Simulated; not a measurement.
# CsAgF3, PBEsol: a self-consistent calculation at fixed positions

Program: an electronic-structure code (development build), plane waves with its own PAW datasets. The cell is a known structure type with other elements put in, at an estimated volume, with no exact symmetry. It was generated, and needn't be a real material.

## Input

Lengths are in Å, energies in eV and positions fractional. Keys for the starting density, mixing and convergence are left out.

```yaml
crystal:
  lattice:
    - [4.42749803, -0.07223337, 0.01511602]
    - [-0.07223337, 4.34713229, -0.0998544]
    - [0.01511602, -0.0998544, 4.4095437]
  atoms:
    - { symbol: Cs, position: [0.961857, 0.967126, 0.984881] }
    - { symbol: Ag, position: [0.536235, 0.46729, 0.475541] }
    - { symbol: F, position: [0.002963, 0.490921, 0.502968] }
    - { symbol: F, position: [0.521782, 0.98047, 0.483762] }
    - { symbol: F, position: [0.476441, 0.494985, 0.977735] }
kpoints:
  mp_grid: { grid: [4, 4, 4], shift: [0.5, 0.0, 0.0] }
magnetization:
  spin_polarized: false
scf:
  occupations: { method: fermi_dirac, width: 0.0165 }
  lower_state_search: "off"
hamiltonian:
  pseudopotentials: { kind: paw }
  xc: pbesol
basis:
  ecutwfc: 420
```

## Result

- Free energy: -15510.0205 eV per cell, -3102.0041 eV per atom (its zero depends on the PAW datasets)
- Energy extrapolated to zero smearing: -15510.0187 eV per cell
- Valence electrons: 49
- k-points at the start of the run: 32
- Spin: not polarised

Electrons near each atom are the smooth valence density's integral over a sphere (radii in Å: Cs 1.40, Ag 1.40, F 0.96). The spheres may overlap, only waves up to 11 Å⁻¹ are summed, and the values aren't ionic charges.

| Atom | Electrons |
|---|---|
| Cs 1 | 6.71 |
| Ag 2 | 17.98 |
| F 3 | 6.65 |
| F 4 | 6.65 |
| F 5 | 6.64 |

Long-wave Fourier components of the smooth valence density, as its integral over the cell times exp(-iG·r), in electrons:

| h k l | d, Å | Re | Im |
|---|---|---|---|
| 1 0 0 | 4.426 | -16.0 | 4.51 |
| 0 0 1 | 4.406 | -16.2 | -1.49 |
| 0 1 0 | 4.342 | -16.2 | -1.83 |
| 0 1 -1 | 3.165 | 10.6 | 1.96 |
| 1 -1 0 | 3.151 | 9.59 | -2.81 |
| 1 0 1 | 3.131 | 10.6 | -1.47 |
| 1 0 -1 | 3.114 | 9.34 | -5.69 |
| 1 1 0 | 3.050 | 9.85 | 1.90 |
| 0 1 1 | 3.025 | 9.39 | 3.37 |
| 1 -1 1 | 2.609 | 6.12 | 3.40 |
| 1 1 -1 | 2.541 | 5.76 | 2.51 |
| 1 -1 -1 | 2.519 | 7.19 | 3.80 |
| 1 1 1 | 2.476 | 5.14 | 1.55 |
| 2 0 0 | 2.213 | 22.4 | -3.78 |

This state isn't known to be the ground state.
